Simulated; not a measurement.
# TmS2Na, PBE: a self-consistent calculation at fixed positions

Program: an electronic-structure code (development build), plane waves with its own PAW datasets. The cell is strained, with displaced atoms. It was generated, and needn't be a real material.

## Input

Lengths are in Å, energies in eV and positions fractional. Keys for the starting density, mixing and convergence are left out.

```yaml
crystal:
  lattice:
    - [3.992363, 0.034393, 0.003015]
    - [-1.966396, 3.40729, -0.006604]
    - [-1.981181, 1.114394, 6.628209]
  atoms:
    - { symbol: Tm, position: [0.960146, 0.070054, 0.95316] }
    - { symbol: S, position: [0.236942, 0.743507, 0.744596] }
    - { symbol: S, position: [0.727795, 0.232066, 0.179198] }
    - { symbol: Na, position: [0.403203, 0.468199, 0.499387] }
kpoints:
  mp_grid: { grid: [5, 5, 3], shift: [0.0, 0.5, 0.0] }
magnetization:
  spin_polarized: false
scf:
  occupations: { method: fermi_dirac }
  lower_state_search: "off"
hamiltonian:
  pseudopotentials: { kind: paw }
  xc: pbe
basis:
  ecutwfc: 420
```

## Result

- Free energy: -16207.7514 eV per cell, -4051.9379 eV per atom (its zero depends on the PAW datasets)
- Energy extrapolated to zero smearing: -16207.5419 eV per cell
- Valence electrons: 44
- k-points at the start of the run: 38
- Spin: not polarised

Electrons near each atom are the smooth valence density's integral over a sphere (radii in Å: Tm 1.40, S 1.32, Na 1.40). The spheres may overlap, only waves up to 11 Å⁻¹ are summed, and the values aren't ionic charges.

| Atom | Electrons |
|---|---|
| Tm 1 | 20.96 |
| S 2 | 5.45 |
| S 3 | 5.38 |
| Na 4 | 8.28 |

Long-wave Fourier components of the smooth valence density, as its integral over the cell times exp(-iG·r), in electrons:

| h k l | d, Å | Re | Im |
|---|---|---|---|
| 0 0 1 | 6.631 | 13.7 | 6.48 |
| 1 0 0 | 3.423 | 10.4 | 0.13 |
| 0 1 0 | 3.376 | 8.53 | -8.49 |
| 1 -1 -1 | 3.372 | 7.66 | 4.04 |
| 0 0 2 | 3.316 | 15.6 | 6.61 |
| 1 0 -1 | 3.281 | 16.1 | 4.01 |
| 1 -1 0 | 3.240 | 12.8 | 13.0 |
| 0 1 1 | 3.235 | 17.3 | -2.87 |
| 1 0 1 | 2.848 | 22.8 | 13.3 |
| 0 1 -1 | 2.824 | 22.3 | -9.65 |
| 1 -1 -2 | 2.816 | 24.9 | 2.17 |
| 1 0 -2 | 2.618 | 7.00 | -7.76 |
| 1 -1 1 | 2.599 | 1.42 | 9.30 |
| 0 1 2 | 2.591 | 6.64 | -0.13 |

This state isn't known to be the ground state.
